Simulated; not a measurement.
# Ni2Ti2Sb2, PBE: a self-consistent calculation at fixed positions

Program: an electronic-structure code (development build), plane waves with its own PAW datasets. The cell is strained, with displaced atoms. It was generated, and needn't be a real material.

## Input

Lengths are in Å, energies in eV and positions fractional. Keys for the starting density, mixing and convergence are left out.

```yaml
crystal:
  lattice:
    - [-2.923446, 0.104737, 2.936232]
    - [2.915417, 0.057041, 2.928204]
    - [-0.047696, 5.572494, 0.161778]
  atoms:
    - { symbol: Ni, position: [0.99532, 0.994785, 0.998623] }
    - { symbol: Ni, position: [0.488844, 0.491667, 0.501708] }
    - { symbol: Ti, position: [0.991433, 0.489862, 0.261118] }
    - { symbol: Ti, position: [0.494458, 0.022852, 0.750986] }
    - { symbol: Sb, position: [0.989455, 0.500585, 0.757299] }
    - { symbol: Sb, position: [0.501384, 0.996568, 0.26217] }
kpoints:
  mp_grid: { grid: [4, 4, 3], shift: [0.5, 0.0, 0.5] }
magnetization:
  spin_polarized: false
scf:
  occupations: { method: methfessel_paxton, width: 0.2331 }
  lower_state_search: "off"
hamiltonian:
  pseudopotentials: { kind: paw }
  xc: pbe
basis:
  ecutwfc: 420
```

## Result

- Free energy: -29649.9579 eV per cell, -4941.6596 eV per atom (its zero depends on the PAW datasets)
- Energy extrapolated to zero smearing: -29649.9625 eV per cell
- Valence electrons: 90
- k-points at the start of the run: 24
- Spin: not polarised

Electrons near each atom are the smooth valence density's integral over a sphere (radii in Å: Ni 1.38, Ti 1.40, Sb 1.40). The spheres may overlap, only waves up to 11 Å⁻¹ are summed, and the values aren't ionic charges.

| Atom | Electrons |
|---|---|
| Ni 1 | 18.31 |
| Ni 2 | 18.40 |
| Ti 3 | 11.14 |
| Ti 4 | 11.16 |
| Sb 5 | 13.56 |
| Sb 6 | 13.55 |

Long-wave Fourier components of the smooth valence density, as its integral over the cell times exp(-iG·r), in electrons:

| h k l | d, Å | Re | Im |
|---|---|---|---|
| 0 0 1 | 5.565 | -1.03 | 0.37 |
| 1 0 0 | 4.139 | 0.00 | 0.37 |
| 0 1 0 | 4.131 | -0.06 | -1.90 |
| 1 0 1 | 3.407 | 29.6 | 4.93 |
| 0 1 1 | 3.362 | 28.9 | -2.37 |
| 0 1 -1 | 3.273 | 27.0 | 4.77 |
| 1 0 -1 | 3.242 | 28.7 | -1.97 |
| 1 1 0 | 2.929 | -4.74 | 1.79 |
| 1 -1 0 | 2.919 | -4.54 | -1.36 |
| 0 0 2 | 2.783 | -3.79 | 3.02 |
| 1 1 1 | 2.654 | -0.39 | -0.51 |
| 1 -1 1 | 2.603 | 2.66 | 0.02 |
| 1 -1 -1 | 2.568 | -1.32 | -0.63 |
| 1 1 -1 | 2.533 | 1.78 | -0.93 |

This state isn't known to be the ground state.
